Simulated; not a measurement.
# Ca4Si4Ag4, PBE: a self-consistent calculation at fixed positions

Program: an electronic-structure code (development build), plane waves with its own PAW datasets. The cell is a known structure type with other elements put in, then strained and with its atoms displaced. It was generated, and needn't be a real material.

## Input

Lengths are in Å, energies in eV and positions fractional. Keys for the starting density, mixing and convergence are left out.

```yaml
crystal:
  lattice:
    - [7.380706, 0.025459, 0.020829]
    - [0.01516, 4.400183, -0.001457]
    - [0.02268, -0.002664, 7.969542]
  atoms:
    - { symbol: Ca, position: [0.995818, 0.260718, 0.709265] }
    - { symbol: Ca, position: [0.492765, 0.726042, 0.207277] }
    - { symbol: Ca, position: [0.531213, 0.321179, 0.81635] }
    - { symbol: Ca, position: [0.967267, 0.770557, 0.316261] }
    - { symbol: Si, position: [0.249264, 0.237609, 0.399644] }
    - { symbol: Si, position: [0.227606, 0.759779, 0.879005] }
    - { symbol: Si, position: [0.757829, 0.287144, 0.117645] }
    - { symbol: Si, position: [0.74006, 0.76522, 0.589761] }
    - { symbol: Ag, position: [0.149921, 0.248328, 0.090895] }
    - { symbol: Ag, position: [0.33814, 0.740141, 0.55369] }
    - { symbol: Ag, position: [0.657901, 0.258953, 0.431442] }
    - { symbol: Ag, position: [0.840683, 0.759632, 0.932206] }
kpoints:
  mp_grid: { grid: [3, 4, 3], shift: [0.0, 0.5, 0.0] }
magnetization:
  spin_polarized: false
scf:
  occupations: { method: fermi_dirac }
  lower_state_search: "off"
hamiltonian:
  pseudopotentials: { kind: paw }
  xc: pbe
basis:
  ecutwfc: 420
```

## Result

- Free energy: -40176.2824 eV per cell, -3348.0235 eV per atom (its zero depends on the PAW datasets)
- Energy extrapolated to zero smearing: -40176.1626 eV per cell
- Valence electrons: 132
- k-points at the start of the run: 18
- Spin: not polarised

Electrons near each atom are the smooth valence density's integral over a sphere (radii in Å: Ca 1.40, Si 1.40, Ag 1.40). The spheres may overlap, only waves up to 11 Å⁻¹ are summed, and the values aren't ionic charges.

| Atom | Electrons |
|---|---|
| Ca 1 | 8.49 |
| Ca 2 | 8.49 |
| Ca 3 | 8.46 |
| Ca 4 | 8.53 |
| Si 5 | 3.20 |
| Si 6 | 3.08 |
| Si 7 | 3.24 |
| Si 8 | 3.24 |
| Ag 9 | 18.07 |
| Ag 10 | 18.12 |
| Ag 11 | 18.17 |
| Ag 12 | 18.10 |

Long-wave Fourier components of the smooth valence density, as its integral over the cell times exp(-iG·r), in electrons:

| h k l | d, Å | Re | Im |
|---|---|---|---|
| 0 0 1 | 7.969 | -2.32 | -3.93 |
| 1 0 0 | 7.380 | 1.42 | 3.74 |
| 1 0 1 | 5.430 | 20.4 | 2.42 |
| 1 0 -1 | 5.400 | 25.2 | 1.39 |
| 0 1 0 | 4.400 | -4.54 | 0.65 |
| 0 0 2 | 3.985 | 17.9 | 3.03 |
| 0 1 -1 | 3.853 | 5.40 | 0.91 |
| 0 1 1 | 3.851 | -4.73 | -3.52 |
| 1 1 0 | 3.791 | 6.45 | -1.40 |
| 1 -1 0 | 3.768 | 4.97 | 1.05 |
| 2 0 0 | 3.690 | -4.43 | -0.41 |
| 1 0 2 | 3.515 | -33.7 | -2.55 |
| 1 0 -2 | 3.498 | 28.8 | 2.72 |
| 1 1 1 | 3.426 | -37.0 | 2.62 |

This state isn't known to be the ground state.
